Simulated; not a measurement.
# Ir2Sb2, PBE +U: a self-consistent calculation at fixed positions

Program: an electronic-structure code (development build), plane waves with its own PAW datasets. The cell is a known structure type with other elements put in, at an estimated volume. It was generated, and needn't be a real material.

## Input

Lengths are in Å, energies in eV and positions fractional. Keys for the starting density, mixing and convergence are left out.

```yaml
crystal:
  lattice:
    - [2.86026787, 2.86026787, 0.0]
    - [-2.86026787, 2.86026787, 0.0]
    - [0.0, 0.0, 5.72053574]
  symmetry: { detect: false, time_reversal: true }
  atoms:
    - { symbol: Ir, position: [0.0, 0.0, 0.0], spin: 4.0 }
    - { symbol: Ir, position: [0.5, 0.5, 0.5], spin: -4.0 }
    - { symbol: Sb, position: [0.0, 0.0, 0.5] }
    - { symbol: Sb, position: [0.5, 0.5, 0.0] }
kpoints:
  mp_grid: { grid: [5, 5, 3], shift: [0.5, 0.5, 0.0] }
magnetization:
  spin_polarized: true
scf:
  occupations: { method: fermi_dirac, width: 0.0117 }
  lower_state_search: "off"
hamiltonian:
  pseudopotentials: { kind: paw }
  xc: pbe
  hubbard:
    projectors: all-electron-ortho-atomic
    sites: [{ l: d, u_eff: 2.31, site: 0 }, { l: d, u_eff: 2.31, site: 1 }]
basis:
  ecutwfc: 420
```

## Result

- Free energy: -36834.8341 eV per cell, -9208.7085 eV per atom (its zero depends on the PAW datasets)
- Energy extrapolated to zero smearing: -36834.8334 eV per cell
- Valence electrons: 64
- k-points at the start of the run: 38
- Spin: collinear
- Total spin moment of the cell: about 0.0 μB

Electrons near each atom are the smooth valence density's integral over a sphere (radii in Å: Ir 1.40, Sb 1.40). The spheres may overlap, only waves up to 11 Å⁻¹ are summed, and the values aren't ionic charges. The spin moments are the program's own, from other spheres that don't overlap.

| Atom | Electrons | Spin moment, μB |
|---|---|---|
| Ir 1 | 15.81 | 0.36 |
| Ir 2 | 15.81 | -0.36 |
| Sb 3 | 12.98 | -0.01 |
| Sb 4 | 12.98 | 0.01 |

Long-wave Fourier components of the smooth valence density, as the integral over the cell of the density times exp(-iG·r), in electrons:

| h k l | d, Å | Re | Im |
|---|---|---|---|
| 0 1 1 | 3.303 | 2.86 | 0.00 |
| 0 1 -1 | 3.303 | 2.86 | 0.00 |
| 1 0 1 | 3.303 | 2.86 | 0.00 |
| 1 0 -1 | 3.303 | 2.86 | 0.00 |
| 0 0 2 | 2.860 | 35.8 | 0.00 |
| 1 1 0 | 2.860 | 35.8 | 0.00 |
| 1 -1 0 | 2.860 | 35.8 | 0.00 |
| 0 2 0 | 2.022 | 23.6 | 0.00 |
| 1 1 2 | 2.022 | 23.6 | 0.00 |
| 1 1 -2 | 2.022 | 23.6 | 0.00 |
| 1 -1 2 | 2.022 | 23.6 | 0.00 |
| 1 -1 -2 | 2.022 | 23.6 | 0.00 |
| 2 0 0 | 2.022 | 23.6 | 0.00 |
| 0 1 3 | 1.725 | -1.36 | 0.00 |

This state isn't known to be the ground state.
